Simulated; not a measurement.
# O6F4K6, a composed functional: a self-consistent calculation at fixed positions

Program: an electronic-structure code (development build), plane waves with its own PAW datasets. The cell is a known structure type with other elements put in, at an estimated volume, with no exact symmetry. It was generated, and needn't be a real material.

## Input

Lengths are in Å, energies in eV and positions fractional. Keys for the starting density, mixing and convergence are left out.

```yaml
crystal:
  lattice:
    - [3.68570987, 2.1922794, 5.42927289]
    - [-3.81068973, 2.27534741, 5.48155618]
    - [0.00944896, -4.40110628, 5.42934323]
  atoms:
    - { symbol: O, position: [0.921303, 0.752562, 0.577801] }
    - { symbol: O, position: [0.57824, 0.920179, 0.751702] }
    - { symbol: O, position: [0.749893, 0.577819, 0.922387] }
    - { symbol: O, position: [0.078256, 0.249127, 0.419974] }
    - { symbol: O, position: [0.421454, 0.075808, 0.254441] }
    - { symbol: O, position: [0.251767, 0.423312, 0.075272] }
    - { symbol: F, position: [0.998462, 0.999352, 0.002224] }
    - { symbol: F, position: [0.502489, 0.499969, 0.498625] }
    - { symbol: K, position: [0.316024, 0.754458, 0.182719] }
    - { symbol: K, position: [0.183759, 0.317172, 0.750644] }
    - { symbol: K, position: [0.758431, 0.178782, 0.317952] }
    - { symbol: K, position: [0.68395, 0.25834, 0.808739] }
    - { symbol: K, position: [0.813555, 0.680304, 0.253735] }
    - { symbol: K, position: [0.24979, 0.817604, 0.68194] }
    - { symbol: F, position: [0.750291, 0.74967, 0.74854] }
    - { symbol: F, position: [0.248583, 0.251304, 0.247949] }
kpoints:
  mp_grid: { grid: [3, 3, 3], shift: [0.0, 0.0, 0.5] }
magnetization:
  spin_polarized: false
scf:
  occupations: { method: gaussian, width: 0.0359 }
  lower_state_search: "off"
hamiltonian:
  pseudopotentials: { kind: paw }
  xc:
    exchange: { pbe: { weight: 1.0, kappa: 1.13, mu: 0.27 } }
    correlation: { pbe: { weight: 1.0, beta: 0.0775 } }
basis:
  ecutwfc: 420
```

## Result

- Free energy: -15972.3275 eV per cell, -998.2705 eV per atom (its zero depends on the PAW datasets)
- Energy extrapolated to zero smearing: -15972.3120 eV per cell
- Valence electrons: 118
- k-points at the start of the run: 14
- Spin: not polarised

Electrons near each atom are the smooth valence density's integral over a sphere (radii in Å: O 0.95, F 0.96, K 1.40). The spheres may overlap, only waves up to 11 Å⁻¹ are summed, and the values aren't ionic charges.

| Atom | Electrons |
|---|---|
| O 1 | 5.96 |
| O 2 | 5.98 |
| O 3 | 5.87 |
| O 4 | 5.96 |
| O 5 | 5.92 |
| O 6 | 5.88 |
| F 7 | 6.72 |
| F 8 | 6.72 |
| K 9 | 7.87 |
| K 10 | 7.87 |
| K 11 | 7.87 |
| K 12 | 7.87 |
| K 13 | 7.87 |
| K 14 | 7.87 |
| F 15 | 7.66 |
| F 16 | 7.62 |

Long-wave Fourier components of the smooth valence density, as its integral over the cell times exp(-iG·r), in electrons:

| h k l | d, Å | Re | Im |
|---|---|---|---|
| 0 1 0 | 6.144 | -0.10 | 0.21 |
| 0 0 1 | 6.130 | -0.52 | -0.02 |
| 1 0 0 | 5.995 | 0.30 | 0.21 |
| 1 1 1 | 5.446 | -0.65 | 0.08 |
| 1 1 0 | 5.169 | -8.34 | -1.04 |
| 0 1 1 | 5.090 | -8.87 | -0.53 |
| 1 0 1 | 5.088 | -8.74 | -1.01 |
| 0 1 -1 | 3.846 | 12.4 | 0.69 |
| 1 0 -1 | 3.773 | 13.0 | -0.20 |
| 1 -1 0 | 3.747 | 13.3 | 0.06 |
| 1 2 1 | 3.497 | 32.3 | -0.62 |
| 1 1 2 | 3.466 | 32.1 | -0.13 |
| 2 1 1 | 3.440 | 31.8 | -0.42 |
| 1 1 -1 | 3.255 | 0.21 | -0.05 |

This state isn't known to be the ground state.
